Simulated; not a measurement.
# Tl2GaSe4, PBE: a self-consistent calculation at fixed positions

Program: an electronic-structure code (development build), plane waves with its own PAW datasets. The cell is a crystal's, with a point defect. It was generated, and needn't be a real material.

## Input

Lengths are in Å, energies in eV and positions fractional. Keys for the starting density, mixing and convergence are left out.

```yaml
crystal:
  lattice:
    - [-0.055353, -0.168702, 6.346449]
    - [3.980957, -4.0336, 3.244348]
    - [4.028708, 4.025998, -3.313813]
  atoms:
    - { symbol: Tl, position: [0.227002, 0.004433, 0.006968] }
    - { symbol: Tl, position: [0.766563, 0.014856, 0.994919] }
    - { symbol: Ga, position: [0.752858, 0.491519, 0.521964] }
    - { symbol: Se, position: [0.705649, 0.46407, 0.837026] }
    - { symbol: Se, position: [0.141621, 0.168843, 0.493497] }
    - { symbol: Se, position: [0.361354, 0.524167, 0.202029] }
    - { symbol: Se, position: [0.859568, 0.832188, 0.511199] }
kpoints:
  mp_grid: { grid: [4, 3, 3], shift: [0.0, 0.0, 0.5] }
magnetization:
  spin_polarized: false
scf:
  occupations: { method: fermi_dirac }
  lower_state_search: "off"
hamiltonian:
  pseudopotentials: { kind: paw }
  xc: pbe
basis:
  ecutwfc: 420
```

## Result

- Free energy: -48547.4439 eV per cell, -6935.3491 eV per atom (its zero depends on the PAW datasets)
- Energy extrapolated to zero smearing: -48547.2982 eV per cell
- Valence electrons: 103
- k-points at the start of the run: 19
- Spin: not polarised

Electrons near each atom are the smooth valence density's integral over a sphere (radii in Å: Tl 1.40, Ga 1.40, Se 1.40). The spheres may overlap, only waves up to 11 Å⁻¹ are summed, and the values aren't ionic charges.

| Atom | Electrons |
|---|---|
| Tl 1 | 11.16 |
| Tl 2 | 11.18 |
| Ga 3 | 12.38 |
| Se 4 | 14.90 |
| Se 5 | 14.85 |
| Se 6 | 14.96 |
| Se 7 | 14.72 |

Long-wave Fourier components of the smooth valence density, as its integral over the cell times exp(-iG·r), in electrons:

| h k l | d, Å | Re | Im |
|---|---|---|---|
| 0 1 0 | 5.625 | -4.33 | -2.95 |
| 0 0 1 | 5.611 | -6.99 | 0.41 |
| 1 1 -1 | 5.074 | 0.99 | 11.5 |
| 1 0 -1 | 5.013 | 5.14 | -12.5 |
| 1 1 0 | 4.929 | 10.4 | -14.0 |
| 1 0 0 | 4.816 | 7.31 | 13.6 |
| 0 1 1 | 4.004 | 8.35 | -1.22 |
| 0 1 -1 | 3.941 | 1.98 | -1.43 |
| 2 1 -1 | 3.170 | 20.4 | -6.98 |
| 1 0 -2 | 3.162 | 34.5 | 10.1 |
| 1 1 -2 | 3.161 | -26.6 | -10.8 |
| 1 2 -1 | 3.145 | 33.8 | -9.29 |
| 1 2 0 | 3.125 | -37.0 | 11.4 |
| 1 -1 -1 | 3.102 | -37.2 | 11.1 |

This state isn't known to be the ground state.
